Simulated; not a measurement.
# Cs2MoCl6, PBEsol: a self-consistent calculation at fixed positions

Program: an electronic-structure code (development build), plane waves with its own PAW datasets. The cell is strained, with displaced atoms. It was generated, and needn't be a real material.

## Input

Lengths are in Å, energies in eV and positions fractional. Keys for the starting density, mixing and convergence are left out.

```yaml
crystal:
  lattice:
    - [-0.163008, 5.129587, 5.056054]
    - [4.848526, 0.02933, 4.863716]
    - [4.926786, 5.015509, -0.04893]
  atoms:
    - { symbol: Cs, position: [0.248622, 0.28895, 0.250015] }
    - { symbol: Cs, position: [0.797247, 0.750767, 0.717681] }
    - { symbol: Mo, position: [0.023786, 0.997607, 0.016711] }
    - { symbol: Cl, position: [0.232636, 0.779865, 0.205152] }
    - { symbol: Cl, position: [0.245224, 0.784612, 0.721972] }
    - { symbol: Cl, position: [0.769294, 0.233471, 0.789089] }
    - { symbol: Cl, position: [0.78026, 0.201539, 0.240738] }
    - { symbol: Cl, position: [0.279722, 0.208557, 0.764332] }
    - { symbol: Cl, position: [0.83736, 0.723502, 0.201795] }
kpoints:
  mp_grid: { grid: [3, 3, 3], shift: [0.5, 0.5, 0.5] }
magnetization:
  spin_polarized: false
scf:
  occupations: { method: fermi_dirac }
  lower_state_search: "off"
hamiltonian:
  pseudopotentials: { kind: paw }
  xc: pbesol
basis:
  ecutwfc: 420
```

## Result

- Free energy: -22445.0438 eV per cell, -2493.8938 eV per atom (its zero depends on the PAW datasets)
- Energy extrapolated to zero smearing: -22444.8793 eV per cell
- Valence electrons: 74
- k-points at the start of the run: 14
- Spin: not polarised

Electrons near each atom are the smooth valence density's integral over a sphere (radii in Å: Cs 1.40, Mo 1.40, Cl 1.28). The spheres may overlap, only waves up to 11 Å⁻¹ are summed, and the values aren't ionic charges.

| Atom | Electrons |
|---|---|
| Cs 1 | 6.71 |
| Cs 2 | 6.70 |
| Mo 3 | 13.26 |
| Cl 4 | 6.54 |
| Cl 5 | 6.20 |
| Cl 6 | 6.23 |
| Cl 7 | 6.36 |
| Cl 8 | 6.25 |
| Cl 9 | 6.29 |

Long-wave Fourier components of the smooth valence density, as the integral over the cell of the density times exp(-iG·r), in electrons:

| h k l | d, Å | Re | Im |
|---|---|---|---|
| 1 0 0 | 5.958 | 18.1 | -2.89 |
| 0 0 1 | 5.782 | 14.8 | -0.89 |
| 1 1 1 | 5.703 | 16.1 | -2.61 |
| 0 1 0 | 5.659 | 15.1 | 0.53 |
| 1 0 1 | 5.056 | 10.2 | -4.83 |
| 1 1 0 | 4.979 | 10.8 | 2.35 |
| 0 1 1 | 4.964 | 10.1 | 0.67 |
| 1 0 -1 | 3.603 | 9.48 | 2.92 |
| 2 1 1 | 3.598 | 8.77 | -2.18 |
| 1 -1 0 | 3.571 | 7.39 | -5.62 |
| 1 1 2 | 3.514 | 8.57 | -4.64 |
| 0 1 -1 | 3.499 | 8.39 | -1.71 |
| 1 2 1 | 3.434 | 7.90 | -7.03 |
| 2 0 1 | 3.091 | 5.45 | -3.80 |

This state isn't known to be the ground state.
